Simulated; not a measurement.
# BH3, PBE: a self-consistent calculation at fixed positions

Program: an electronic-structure code (development build), plane waves with its own PAW datasets. The system is an isolated atom, molecule or cluster in a periodic box.

## Input

Lengths are in Å, energies in eV and positions fractional. Keys for the starting density, mixing and convergence are left out.

```yaml
crystal:
  lattice:
    - [11.694752, 0.0, 0.0]
    - [0.0, 12.088359, 0.0]
    - [0.0, 0.0, 12.532297]
  atoms:
    - { symbol: B, position: [0.505221384, 0.48161413, 0.497363331] }
    - { symbol: H, position: [0.452155653, 0.562566878, 0.513359916] }
    - { symbol: H, position: [0.547844347, 0.437433122, 0.578062309] }
    - { symbol: H, position: [0.506804255, 0.443581911, 0.421937691] }
kpoints:
  mp_grid: { grid: [1, 1, 1], shift: [0.0, 0.0, 0.0] }
magnetization:
  spin_polarized: false
scf:
  occupations: { method: fermi_dirac }
  lower_state_search: "off"
hamiltonian:
  pseudopotentials: { kind: paw }
  xc: pbe
basis:
  ecutwfc: 420
```

## Result

- Free energy: -202.1773 eV per cell, -50.5443 eV per atom (its zero depends on the PAW datasets)
- Energy extrapolated to zero smearing: -202.1773 eV per cell
- Valence electrons: 6
- k-points at the start of the run: 1
- Spin: not polarised

Electrons near each atom are the smooth valence density's integral over a sphere (radii in Å: B 1.15, H 0.66). The spheres may overlap, only waves up to 11 Å⁻¹ are summed, and the values aren't ionic charges.

| Atom | Electrons |
|---|---|
| B 1 | 3.26 |
| H 2 | 0.81 |
| H 3 | 0.75 |
| H 4 | 0.92 |

Long-wave Fourier components of the smooth valence density, as its integral over the cell times exp(-iG·r), in electrons:

| h k l | d, Å | Re | Im |
|---|---|---|---|
| 0 0 1 | 12.532 | -5.54 | 0.06 |
| 0 1 0 | 12.088 | -5.54 | -0.67 |
| 1 0 0 | 11.695 | -5.68 | 0.13 |
| 0 1 1 | 8.700 | 5.09 | 0.52 |
| 0 1 -1 | 8.700 | 5.14 | 0.61 |
| 1 0 1 | 8.550 | 5.14 | -0.12 |
| 1 0 -1 | 8.550 | 5.36 | -0.06 |
| 1 1 0 | 8.405 | 5.54 | 0.53 |
| 1 -1 0 | 8.405 | 4.96 | -0.76 |
| 1 1 1 | 6.981 | -4.99 | -0.40 |
| 1 1 -1 | 6.981 | -5.25 | -0.54 |
| 1 -1 1 | 6.981 | -4.52 | 0.58 |
| 1 -1 -1 | 6.981 | -4.65 | 0.65 |
| 0 0 2 | 6.266 | 4.34 | -0.10 |

This state isn't known to be the ground state.
